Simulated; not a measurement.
# Ni4Si2O8, PBE +U: a self-consistent calculation at fixed positions

Program: an electronic-structure code (development build), plane waves with its own PAW datasets. The cell is strained, with displaced atoms. It was generated, and needn't be a real material.

## Input

Lengths are in Å, energies in eV and positions fractional. Keys for the starting density, mixing and convergence are left out.

```yaml
crystal:
  lattice:
    - [0.022083, 3.946031, 3.928822]
    - [4.11579, -0.064679, 4.015584]
    - [4.106192, 4.023195, -0.055081]
  atoms:
    - { symbol: Ni, position: [0.504886, 0.499789, 0.498051] }
    - { symbol: Ni, position: [0.006115, 0.496438, 0.489788] }
    - { symbol: Ni, position: [0.489565, 0.500656, 0.000989] }
    - { symbol: Ni, position: [0.494464, 0.005701, 0.494191] }
    - { symbol: Si, position: [0.124165, 0.132083, 0.122826] }
    - { symbol: Si, position: [0.876736, 0.873346, 0.881674] }
    - { symbol: O, position: [0.243277, 0.249706, 0.235438] }
    - { symbol: O, position: [0.21877, 0.769034, 0.760997] }
    - { symbol: O, position: [0.238374, 0.249116, 0.770061] }
    - { symbol: O, position: [0.769719, 0.226803, 0.745768] }
    - { symbol: O, position: [0.770034, 0.246575, 0.239479] }
    - { symbol: O, position: [0.76849, 0.740095, 0.753245] }
    - { symbol: O, position: [0.238103, 0.774895, 0.243886] }
    - { symbol: O, position: [0.757767, 0.748691, 0.234664] }
kpoints:
  mp_grid: { grid: [4, 4, 4], shift: [0.0, 0.5, 0.5] }
magnetization:
  spin_polarized: true
scf:
  occupations: { method: fermi_dirac }
hamiltonian:
  pseudopotentials: { kind: paw }
  xc: pbe
  hubbard:
    projectors: all-electron-ortho-atomic
    sites: [{ species: Ni, l: d, u_eff: 5.02 }]
basis:
  ecutwfc: 420
```

## Result

- Free energy: -29167.2795 eV per cell, -2083.3771 eV per atom (its zero depends on the PAW datasets)
- Energy extrapolated to zero smearing: -29167.2795 eV per cell
- Valence electrons: 128
- k-points at the start of the run: 32
- Spin: collinear
- Total spin moment of the cell: about 8.0 μB

Electrons near each atom are the smooth valence density's integral over a sphere (radii in Å: Ni 1.38, Si 1.40, O 0.95). The spheres may overlap, only waves up to 11 Å⁻¹ are summed, and the values aren't ionic charges. The spin moments are the program's own, from other spheres that don't overlap.

| Atom | Electrons | Spin moment, μB |
|---|---|---|
| Ni 1 | 17.57 | 1.67 |
| Ni 2 | 17.74 | 1.67 |
| Ni 3 | 17.60 | 1.67 |
| Ni 4 | 17.52 | 1.68 |
| Si 5 | 6.89 | 0.01 |
| Si 6 | 6.80 | 0.01 |
| O 7 | 5.91 | 0.10 |
| O 8 | 5.92 | 0.10 |
| O 9 | 5.85 | 0.11 |
| O 10 | 5.84 | 0.11 |
| O 11 | 5.88 | 0.11 |
| O 12 | 5.81 | 0.12 |
| O 13 | 5.83 | 0.11 |
| O 14 | 5.87 | 0.11 |

Long-wave Fourier components of the smooth valence density, as its integral over the cell times exp(-iG·r), in electrons:

| h k l | d, Å | Re | Im |
|---|---|---|---|
| 0 1 0 | 4.726 | -26.3 | -0.96 |
| 0 0 1 | 4.711 | -25.5 | -1.86 |
| 1 1 1 | 4.623 | 25.8 | 2.44 |
| 1 0 0 | 4.590 | -23.8 | -1.67 |
| 0 1 1 | 4.100 | -0.12 | 1.67 |
| 1 0 1 | 4.015 | 0.19 | -0.24 |
| 1 1 0 | 3.998 | -0.10 | 0.14 |
| 0 1 -1 | 2.884 | 1.69 | -0.10 |
| 1 2 1 | 2.874 | -1.65 | -0.73 |
| 1 1 2 | 2.873 | -1.65 | -1.45 |
| 1 -1 0 | 2.864 | 1.96 | -0.74 |
| 1 0 -1 | 2.851 | 1.83 | -1.87 |
| 2 1 1 | 2.784 | -1.52 | -2.73 |
| 0 2 1 | 2.473 | -25.1 | -1.00 |

This state isn't known to be the ground state.
